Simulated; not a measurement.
# Lu2Co4, a composed functional: a self-consistent calculation at fixed positions

Program: an electronic-structure code (development build), plane waves with its own PAW datasets. The cell is strained, with displaced atoms. It was generated, and needn't be a real material.

## Input

Lengths are in Å, energies in eV and positions fractional. Keys for the starting density, mixing and convergence are left out.

```yaml
crystal:
  lattice:
    - [0.009472, 3.68556, 3.67692]
    - [3.6801, 0.007782, 3.678609]
    - [3.68631, 3.69346, 0.001572]
  atoms:
    - { symbol: Lu, position: [0.016527, 0.014392, 0.987238] }
    - { symbol: Lu, position: [0.265161, 0.218102, 0.226048] }
    - { symbol: Co, position: [0.615382, 0.628791, 0.604138] }
    - { symbol: Co, position: [0.0854, 0.658839, 0.603708] }
    - { symbol: Co, position: [0.643244, 0.625492, 0.104925] }
    - { symbol: Co, position: [0.643811, 0.101758, 0.608189] }
kpoints:
  mp_grid: { grid: [3, 3, 3], shift: [0, 0, 0] }
magnetization:
  spin_polarized: false
scf:
  occupations: { method: fermi_dirac, width: 0.0818 }
hamiltonian:
  pseudopotentials: { kind: paw }
  xc:
    exchange: pbe
    correlation: pbe
    exx: { coeff: 0.121, omega: 0.153 }
basis:
  ecutwfc: 420
```

## Result

The hybrid ran on the mesh above. Its free energy and density were then corrected to a 4×4×4 mesh, by adding the change that a PBE run showed between the two meshes.

- Free energy: -49963.4025 eV per cell, -8327.2338 eV per atom (its zero depends on the PAW datasets)
- Valence electrons: 118
- k-points at the start of the run: 14
- Spin: not polarised

Electrons near each atom are the smooth valence density's integral over a sphere (radii in Å: Lu 1.40, Co 1.39). The spheres may overlap, only waves up to 11 Å⁻¹ are summed, and the values aren't ionic charges.

| Atom | Electrons |
|---|---|
| Lu 1 | 22.91 |
| Lu 2 | 22.91 |
| Co 3 | 16.59 |
| Co 4 | 16.67 |
| Co 5 | 16.62 |
| Co 6 | 16.67 |

Long-wave Fourier components of the smooth valence density, as the integral over the cell of the density times exp(-iG·r), in electrons:

| h k l | d, Å | Re | Im |
|---|---|---|---|
| 1 1 1 | 4.257 | -4.02 | -4.70 |
| 0 0 1 | 4.255 | 0.28 | -0.49 |
| 0 1 0 | 4.245 | 7.68 | 2.75 |
| 1 0 0 | 4.242 | 1.74 | 2.79 |
| 1 0 1 | 3.686 | -2.85 | -2.27 |
| 0 1 1 | 3.678 | -3.60 | -7.18 |
| 1 1 0 | 3.677 | -2.26 | -5.61 |
| 1 1 2 | 2.609 | 29.8 | 6.91 |
| 0 1 -1 | 2.603 | 30.3 | -6.61 |
| 2 1 1 | 2.603 | 31.9 | -9.34 |
| 1 2 1 | 2.602 | 29.9 | -1.62 |
| 1 0 -1 | 2.599 | 30.6 | -8.63 |
| 1 -1 0 | 2.598 | 32.1 | -7.24 |
| 2 1 2 | 2.224 | 37.0 | -22.6 |

This state isn't known to be the ground state. Spin polarisation was switched off, and a magnetic state may lie much lower.
